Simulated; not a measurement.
# Yb2Hf6, PBE with spin-orbit coupling: a self-consistent calculation at fixed positions

Program: an electronic-structure code (development build), plane waves with its own PAW datasets. The cell is a known structure type with other elements put in, then strained and with its atoms displaced. It was generated, and needn't be a real material.

## Input

Lengths are in Å, energies in eV and positions fractional. Keys for the starting density, mixing and convergence are left out.

```yaml
crystal:
  lattice:
    - [5.716111, 0.016802, -0.06961]
    - [0.016802, 5.645277, 0.131334]
    - [-0.06961, 0.131334, 5.675656]
  atoms:
    - { symbol: Yb, position: [0.990874, 0.995604, 0.008349] }
    - { symbol: Yb, position: [0.504278, 0.503121, 0.50621] }
    - { symbol: Hf, position: [0.258403, 0.995171, 0.494567] }
    - { symbol: Hf, position: [0.500248, 0.750029, 0.977965] }
    - { symbol: Hf, position: [0.727179, 0.990334, 0.510529] }
    - { symbol: Hf, position: [0.500285, 0.2452, 0.005871] }
    - { symbol: Hf, position: [0.996554, 0.48764, 0.749227] }
    - { symbol: Hf, position: [0.997612, 0.484854, 0.243848] }
kpoints:
  mp_grid: { grid: [3, 3, 3], shift: [0.0, 0.0, 0.5] }
magnetization:
  noncollinear: true
  spin_orbit: true
scf:
  occupations: { method: fermi_dirac }
hamiltonian:
  pseudopotentials: { kind: paw_fr }
  xc: pbe
basis:
  ecutwfc: 420
```

## Result

- Free energy: -122058.3988 eV per cell, -15257.2999 eV per atom (its zero depends on the PAW datasets)
- Energy extrapolated to zero smearing: -122058.0534 eV per cell
- Valence electrons: 204
- k-points at the start of the run: 14
- Spin: spinor wavefunctions, with every site's spin moment under 0.01 μB

Electrons near each atom are the smooth valence density's integral over a sphere (radii in Å: Yb 1.40, Hf 1.40). The spheres may overlap, only waves up to 11 Å⁻¹ are summed, and the values aren't ionic charges.

| Atom | Electrons |
|---|---|
| Yb 1 | 22.26 |
| Yb 2 | 22.28 |
| Hf 3 | 24.05 |
| Hf 4 | 24.06 |
| Hf 5 | 24.07 |
| Hf 6 | 24.04 |
| Hf 7 | 24.02 |
| Hf 8 | 24.02 |

Long-wave Fourier components of the smooth valence density, as its integral over the cell times exp(-iG·r), in electrons:

| h k l | d, Å | Re | Im |
|---|---|---|---|
| 1 0 0 | 5.715 | -4.57 | 2.52 |
| 0 0 1 | 5.670 | 0.59 | 2.80 |
| 0 1 0 | 5.641 | 0.82 | -0.86 |
| 0 1 1 | 4.095 | -6.96 | -3.14 |
| 1 0 -1 | 4.075 | 4.13 | 4.86 |
| 1 1 0 | 4.028 | -8.00 | -3.99 |
| 1 -1 0 | 4.001 | -6.81 | 3.24 |
| 1 0 1 | 3.976 | -0.16 | -3.07 |
| 0 1 -1 | 3.909 | 1.12 | -0.79 |
| 1 -1 -1 | 3.349 | 6.51 | 0.87 |
| 1 1 1 | 3.309 | 4.25 | 2.28 |
| 1 1 -1 | 3.260 | 1.60 | 3.22 |
| 1 -1 1 | 3.194 | -2.69 | 0.27 |
| 2 0 0 | 2.857 | 66.2 | -0.88 |

This state isn't known to be the ground state.
